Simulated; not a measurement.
# GeLuAu, PBE: a self-consistent calculation at fixed positions

Program: an electronic-structure code (development build), plane waves with its own PAW datasets. The cell is a known structure type with other elements put in, then strained and with its atoms displaced. It was generated, and needn't be a real material.

## Input

Lengths are in Å, energies in eV and positions fractional. Keys for the starting density, mixing and convergence are left out.

```yaml
crystal:
  lattice:
    - [0.020065, 3.130636, 3.225631]
    - [3.264007, -0.028348, 3.274043]
    - [3.191546, 3.106588, 0.044113]
  atoms:
    - { symbol: Ge, position: [0.906856, 0.077533, 0.005583] }
    - { symbol: Lu, position: [0.480994, 0.483346, 0.455626] }
    - { symbol: Au, position: [0.241079, 0.281092, 0.21054] }
kpoints:
  mp_grid: { grid: [5, 5, 5], shift: [0.0, 0.5, 0.0] }
magnetization:
  spin_polarized: false
scf:
  occupations: { method: methfessel_paxton, width: 0.0407 }
  lower_state_search: "off"
hamiltonian:
  pseudopotentials: { kind: paw }
  xc: pbe
basis:
  ecutwfc: 420
```

## Result

- Free energy: -32178.0192 eV per cell, -10726.0064 eV per atom (its zero depends on the PAW datasets)
- Energy extrapolated to zero smearing: -32178.0193 eV per cell
- Valence electrons: 58
- k-points at the start of the run: 63
- Spin: not polarised

Electrons near each atom are the smooth valence density's integral over a sphere (radii in Å: Ge 1.40, Lu 1.40, Au 1.40). The spheres may overlap, only waves up to 11 Å⁻¹ are summed, and the values aren't ionic charges.

| Atom | Electrons |
|---|---|
| Ge 1 | 13.02 |
| Lu 2 | 23.06 |
| Au 3 | 18.14 |

Long-wave Fourier components of the smooth valence density, as the integral over the cell of the density times exp(-iG·r), in electrons:

| h k l | d, Å | Re | Im |
|---|---|---|---|
| 0 1 0 | 3.742 | -12.2 | -20.6 |
| 1 1 1 | 3.698 | -7.42 | 5.08 |
| 1 0 0 | 3.669 | -9.16 | -9.94 |
| 0 0 1 | 3.632 | -4.23 | -18.7 |
| 1 1 0 | 3.227 | 15.2 | 6.71 |
| 0 1 1 | 3.216 | 12.9 | 1.04 |
| 1 0 1 | 3.132 | 13.1 | 8.37 |
| 1 2 1 | 2.311 | 27.8 | 4.08 |
| 1 -1 0 | 2.263 | 26.1 | 9.30 |
| 0 1 -1 | 2.249 | 28.6 | -9.51 |
| 2 1 1 | 2.247 | 25.9 | 14.3 |
| 1 0 -1 | 2.246 | 28.5 | 0.76 |
| 1 1 2 | 2.226 | 25.4 | 12.8 |
| 0 2 1 | 1.960 | -6.17 | -5.21 |

This state isn't known to be the ground state.
